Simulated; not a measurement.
# Ti2Ge2Li4S8, RPBE +U: a self-consistent calculation at fixed positions

Program: an electronic-structure code (development build), plane waves with its own PAW datasets. The cell is a known structure type with other elements put in, at an estimated volume. It was generated, and needn't be a real material.

## Input

Lengths are in Å, energies in eV and positions fractional. Keys for the starting density, mixing and convergence are left out.

```yaml
crystal:
  lattice:
    - [7.6109771, 0.0, 0.0]
    - [0.0, 6.73787887, 0.0]
    - [0.0, 0.0, 6.26473844]
  atoms:
    - { symbol: Ti, position: [0.0, 0.85255, 0.37172], spin: 1.0 }
    - { symbol: Ti, position: [0.5, 0.14745, 0.87172], spin: -1.0 }
    - { symbol: Ge, position: [0.5, 0.82613, 0.37507], spin: 0.0 }
    - { symbol: Ge, position: [0.0, 0.17387, 0.87507], spin: 0.0 }
    - { symbol: Li, position: [0.7546, 0.6689, 0.877], spin: 0.0 }
    - { symbol: Li, position: [0.7454, 0.3311, 0.377], spin: 0.0 }
    - { symbol: Li, position: [0.2454, 0.6689, 0.877], spin: 0.0 }
    - { symbol: Li, position: [0.2546, 0.3311, 0.377], spin: 0.0 }
    - { symbol: S, position: [0.0, 0.86589, 0.77174], spin: 0.0 }
    - { symbol: S, position: [0.5, 0.13411, 0.27174], spin: 0.0 }
    - { symbol: S, position: [0.72929, 0.66872, 0.25376], spin: 0.0 }
    - { symbol: S, position: [0.77071, 0.33128, 0.75376], spin: 0.0 }
    - { symbol: S, position: [0.27071, 0.66872, 0.25376], spin: 0.0 }
    - { symbol: S, position: [0.22929, 0.33128, 0.75376], spin: 0.0 }
    - { symbol: S, position: [0.5, 0.80719, 0.72108], spin: 0.0 }
    - { symbol: S, position: [0.0, 0.19281, 0.22108], spin: 0.0 }
kpoints:
  mp_grid: { grid: [3, 3, 3], shift: [0.5, 0.0, 0.0] }
magnetization:
  spin_polarized: true
scf:
  occupations: { method: fermi_dirac, width: 0.0122 }
  lower_state_search: "off"
hamiltonian:
  pseudopotentials: { kind: paw }
  xc: rpbe
  hubbard:
    projectors: all-electron-ortho-atomic
    sites: [{ species: Ti, l: d, u: 3.13, j: 0.66 }]
basis:
  ecutwfc: 420
```

## Result

- Free energy: -21687.6724 eV per cell, -1355.4795 eV per atom (its zero depends on the PAW datasets)
- Energy extrapolated to zero smearing: -21687.6724 eV per cell
- Valence electrons: 112
- k-points at the start of the run: 10
- Spin: collinear
- Total spin moment of the cell: about 0.0 μB

Electrons near each atom are the smooth valence density's integral over a sphere (radii in Å: Ti 1.40, Ge 1.40, Li 1.40, S 1.32). The spheres may overlap, only waves up to 11 Å⁻¹ are summed, and the values aren't ionic charges. The spin moments are the program's own, from other spheres that don't overlap.

| Atom | Electrons | Spin moment, μB |
|---|---|---|
| Ti 1 | 10.77 | 1.45 |
| Ti 2 | 10.77 | -1.45 |
| Ge 3 | 13.58 | 0.00 |
| Ge 4 | 13.58 | 0.00 |
| Li 5 | 3.00 | 0.00 |
| Li 6 | 3.00 | 0.00 |
| Li 7 | 3.00 | 0.00 |
| Li 8 | 3.00 | 0.00 |
| S 9 | 5.52 | -0.01 |
| S 10 | 5.52 | 0.01 |
| S 11 | 5.51 | -0.01 |
| S 12 | 5.51 | 0.01 |
| S 13 | 5.51 | -0.01 |
| S 14 | 5.51 | 0.01 |
| S 15 | 5.53 | 0.01 |
| S 16 | 5.53 | -0.01 |

Long-wave Fourier components of the smooth valence density, as its integral over the cell times exp(-iG·r), in electrons:

| h k l | d, Å | Re | Im |
|---|---|---|---|
| 0 1 0 | 6.738 | 19.7 | 0.00 |
| 1 1 0 | 5.045 | 0.00 | -9.15 |
| 1 -1 0 | 5.045 | 0.00 | 9.15 |
| 1 0 1 | 4.837 | 6.42 | 5.32 |
| 1 0 -1 | 4.837 | 6.42 | -5.32 |
| 0 1 1 | 4.588 | 20.3 | -20.0 |
| 0 1 -1 | 4.588 | -20.3 | -20.0 |
| 1 1 1 | 3.929 | 0.95 | 0.85 |
| 1 1 -1 | 3.929 | 0.95 | -0.85 |
| 1 -1 1 | 3.929 | 0.95 | 0.85 |
| 1 -1 -1 | 3.929 | 0.95 | -0.85 |
| 2 0 0 | 3.805 | 30.2 | 0.00 |
| 0 2 0 | 3.369 | -32.7 | 0.00 |
| 2 1 0 | 3.313 | 35.0 | 0.00 |

This state isn't known to be the ground state.
